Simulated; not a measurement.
# Ge2Ru2Tb, r2SCAN: a self-consistent calculation at fixed positions

Program: an electronic-structure code (development build), plane waves with its own PAW datasets. The cell is strained, with displaced atoms. It was generated, and needn't be a real material.

## Input

Lengths are in Å, energies in eV and positions fractional. Keys for the starting density, mixing and convergence are left out.

```yaml
crystal:
  lattice:
    - [0.002579, 4.218421, -0.002299]
    - [4.213795, 0.002579, -0.011565]
    - [2.121674, 2.113181, -4.927088]
  atoms:
    - { symbol: Ge, position: [0.427797, 0.406867, 0.2518] }
    - { symbol: Ge, position: [0.618696, 0.554829, 0.752365] }
    - { symbol: Ru, position: [0.762177, 0.230866, 0.494085] }
    - { symbol: Ru, position: [0.270682, 0.753093, 0.510913] }
    - { symbol: Tb, position: [0.976443, 0.028611, 0.061824] }
kpoints:
  mp_grid: { grid: [5, 5, 4], shift: [0.5, 0.0, 0.5] }
magnetization:
  spin_polarized: false
scf:
  occupations: { method: cold, width: 0.0149 }
hamiltonian:
  pseudopotentials: { kind: paw }
  xc: r2scan
basis:
  ecutwfc: 500
```

## Result

- Free energy: -30340.8075 eV per cell, -6068.1615 eV per atom (its zero depends on the PAW datasets)
- Energy extrapolated to zero smearing: -30340.8074 eV per cell
- Valence electrons: 79
- k-points at the start of the run: 50
- Spin: not polarised

Electrons near each atom are the smooth valence density's integral over a sphere (radii in Å: Ge 1.40, Ru 1.40, Tb 1.40). The spheres may overlap, only waves up to 11 Å⁻¹ are summed, and the values aren't ionic charges.

| Atom | Electrons |
|---|---|
| Ge 1 | 13.62 |
| Ge 2 | 13.58 |
| Ru 3 | 15.48 |
| Ru 4 | 15.40 |
| Tb 5 | 16.85 |

Long-wave Fourier components of the smooth valence density, as its integral over the cell times exp(-iG·r), in electrons:

| h k l | d, Å | Re | Im |
|---|---|---|---|
| 0 0 1 | 4.920 | -12.2 | -5.41 |
| 0 1 1 | 3.881 | -1.18 | -8.57 |
| 1 0 1 | 3.879 | 2.91 | -1.51 |
| 1 0 0 | 3.876 | -5.06 | 4.75 |
| 0 1 0 | 3.866 | -4.44 | -4.75 |
| 1 1 1 | 2.983 | 8.38 | -4.08 |
| 1 -1 0 | 2.979 | 10.3 | 1.65 |
| 0 1 2 | 2.595 | 24.5 | -6.80 |
| 1 0 2 | 2.591 | 20.4 | -8.21 |
| 1 0 -1 | 2.588 | 18.2 | 3.92 |
| 0 1 -1 | 2.582 | 17.5 | 3.14 |
| 1 1 2 | 2.556 | 14.5 | -8.17 |
| 1 -1 -1 | 2.552 | 21.5 | 4.91 |
| 1 1 0 | 2.546 | 34.7 | -1.42 |

This state isn't known to be the ground state.
